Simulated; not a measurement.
# Pr2Pd2K2O6, a composed functional: a self-consistent calculation at fixed positions

Program: an electronic-structure code (development build), plane waves with its own PAW datasets. The cell is strained, with displaced atoms. It was generated, and needn't be a real material.

## Input

Lengths are in Å, energies in eV and positions fractional. Keys for the starting density, mixing and convergence are left out.

```yaml
crystal:
  lattice:
    - [-0.000876, 3.957558, 0.000766]
    - [6.63251, -1.980248, 0.001709]
    - [1.929492, -0.001808, -7.134607]
  atoms:
    - { symbol: Pr, position: [0.62436, 0.30621, 0.943158] }
    - { symbol: Pr, position: [0.373126, 0.711042, 0.06829] }
    - { symbol: Pd, position: [0.036692, 0.030822, 0.229869] }
    - { symbol: Pd, position: [0.992871, 0.00052, 0.778521] }
    - { symbol: K, position: [0.347368, 0.719994, 0.558714] }
    - { symbol: K, position: [0.645958, 0.282004, 0.443551] }
    - { symbol: O, position: [0.834656, 0.676667, 0.83231] }
    - { symbol: O, position: [0.135756, 0.333024, 0.136951] }
    - { symbol: O, position: [0.499443, 0.973878, 0.799969] }
    - { symbol: O, position: [0.540225, 0.017518, 0.163966] }
    - { symbol: O, position: [0.172541, 0.317423, 0.709104] }
    - { symbol: O, position: [0.863483, 0.665045, 0.310563] }
kpoints:
  mp_grid: { grid: [5, 3, 3], shift: [0.5, 0.0, 0.0] }
magnetization:
  spin_polarized: false
scf:
  occupations: { method: fermi_dirac }
  lower_state_search: "off"
hamiltonian:
  pseudopotentials: { kind: paw }
  xc: { exchange: slater, correlation: pbe }
basis:
  ecutwfc: 420
```

## Result

- Free energy: -33197.9977 eV per cell, -2766.4998 eV per atom (its zero depends on the PAW datasets)
- Energy extrapolated to zero smearing: -33197.5603 eV per cell
- Valence electrons: 116
- k-points at the start of the run: 23
- Spin: not polarised

Electrons near each atom are the smooth valence density's integral over a sphere (radii in Å: Pr 1.40, Pd 1.40, K 1.40, O 0.95). The spheres may overlap, only waves up to 11 Å⁻¹ are summed, and the values aren't ionic charges.

| Atom | Electrons |
|---|---|
| Pr 1 | 10.48 |
| Pr 2 | 10.42 |
| Pd 3 | 17.57 |
| Pd 4 | 17.70 |
| K 5 | 7.90 |
| K 6 | 7.90 |
| O 7 | 5.51 |
| O 8 | 5.60 |
| O 9 | 5.65 |
| O 10 | 5.67 |
| O 11 | 5.50 |
| O 12 | 5.44 |

Long-wave Fourier components of the smooth valence density, as its integral over the cell times exp(-iG·r), in electrons:

| h k l | d, Å | Re | Im |
|---|---|---|---|
| 0 0 1 | 7.135 | 18.0 | 0.68 |
| 0 1 0 | 6.403 | 23.5 | -2.56 |
| 0 1 1 | 5.537 | 4.40 | -0.75 |
| 0 1 -1 | 4.247 | 6.36 | -2.24 |
| 1 -1 0 | 3.781 | 11.0 | 0.71 |
| 1 0 0 | 3.781 | 10.7 | -1.60 |
| 0 0 2 | 3.568 | -23.4 | -0.60 |
| 0 1 2 | 3.533 | -27.7 | 0.03 |
| 1 -1 -1 | 3.454 | 3.11 | -0.28 |
| 1 0 1 | 3.452 | -2.51 | -1.24 |
| 0 2 1 | 3.255 | -2.92 | 1.82 |
| 1 0 -1 | 3.240 | 0.73 | 1.06 |
| 1 -1 1 | 3.239 | 1.55 | 4.21 |
| 0 2 0 | 3.201 | 1.91 | -3.30 |

This state isn't known to be the ground state.
